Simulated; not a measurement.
# Cr2Rh4F8, a composed functional: a self-consistent calculation at fixed positions

Program: an electronic-structure code (development build), plane waves with its own PAW datasets. The cell is a known structure type with other elements put in, at an estimated volume. It was generated, and needn't be a real material.

## Input

Lengths are in Å, energies in eV and positions fractional. Keys for the starting density, mixing and convergence are left out.

```yaml
crystal:
  lattice:
    - [0.0, 4.32482736, 4.32482736]
    - [4.32482736, 0.0, 4.32482736]
    - [4.32482736, 4.32482736, 0.0]
  atoms:
    - { symbol: Cr, position: [0.0, 0.0, 0.0] }
    - { symbol: Cr, position: [0.25, 0.25, 0.25] }
    - { symbol: Rh, position: [0.625, 0.625, 0.625] }
    - { symbol: Rh, position: [0.125, 0.625, 0.625] }
    - { symbol: Rh, position: [0.625, 0.625, 0.125] }
    - { symbol: Rh, position: [0.625, 0.125, 0.625] }
    - { symbol: F, position: [0.3912, 0.3912, 0.3912] }
    - { symbol: F, position: [0.4236, 0.8588, 0.8588] }
    - { symbol: F, position: [0.3912, 0.3912, 0.8264] }
    - { symbol: F, position: [0.8588, 0.4236, 0.8588] }
    - { symbol: F, position: [0.8264, 0.3912, 0.3912] }
    - { symbol: F, position: [0.8588, 0.8588, 0.8588] }
    - { symbol: F, position: [0.3912, 0.8264, 0.3912] }
    - { symbol: F, position: [0.8588, 0.8588, 0.4236] }
kpoints:
  mp_grid: { grid: [4, 4, 4], shift: [0.0, 0.0, 0.0] }
magnetization:
  spin_polarized: false
scf:
  occupations: { method: fermi_dirac }
  lower_state_search: "off"
hamiltonian:
  pseudopotentials: { kind: paw }
  xc: { exchange: { slater: 0.86, pbe: 0.14 }, correlation: lyp }
basis:
  ecutwfc: 420
```

## Result

- Free energy: -37905.9962 eV per cell, -2707.5712 eV per atom (its zero depends on the PAW datasets)
- Energy extrapolated to zero smearing: -37905.6297 eV per cell
- Valence electrons: 152
- k-points at the start of the run: 8
- Spin: not polarised

Electrons near each atom are the smooth valence density's integral over a sphere (radii in Å: Cr 1.40, Rh 1.40, F 0.96). The spheres may overlap, only waves up to 11 Å⁻¹ are summed, and the values aren't ionic charges.

| Atom | Electrons |
|---|---|
| Cr 1 | 13.08 |
| Cr 2 | 13.08 |
| Rh 3 | 16.73 |
| Rh 4 | 16.73 |
| Rh 5 | 16.73 |
| Rh 6 | 16.73 |
| F 7 | 6.76 |
| F 8 | 6.76 |
| F 9 | 6.76 |
| F 10 | 6.76 |
| F 11 | 6.76 |
| F 12 | 6.76 |
| F 13 | 6.76 |
| F 14 | 6.76 |

Long-wave Fourier components of the smooth valence density, as its integral over the cell times exp(-iG·r), in electrons:

| h k l | d, Å | Re | Im |
|---|---|---|---|
| 0 0 1 | 4.994 | -13.5 | 13.5 |
| 0 1 0 | 4.994 | -13.5 | 13.5 |
| 1 0 0 | 4.994 | -13.5 | 13.5 |
| 1 1 1 | 4.994 | -13.5 | -13.5 |
| 0 1 -1 | 3.058 | 20.5 | 0.00 |
| 1 0 -1 | 3.058 | 20.5 | 0.00 |
| 1 1 2 | 3.058 | 20.5 | 0.00 |
| 1 2 1 | 3.058 | 20.5 | 0.00 |
| 1 -1 0 | 3.058 | 20.5 | 0.00 |
| 2 1 1 | 3.058 | 20.5 | 0.00 |
| 0 1 2 | 2.608 | 20.3 | 20.3 |
| 0 2 1 | 2.608 | 20.3 | 20.3 |
| 1 0 2 | 2.608 | 20.3 | 20.3 |
| 1 1 -1 | 2.608 | 20.3 | -20.3 |

This state isn't known to be the ground state.
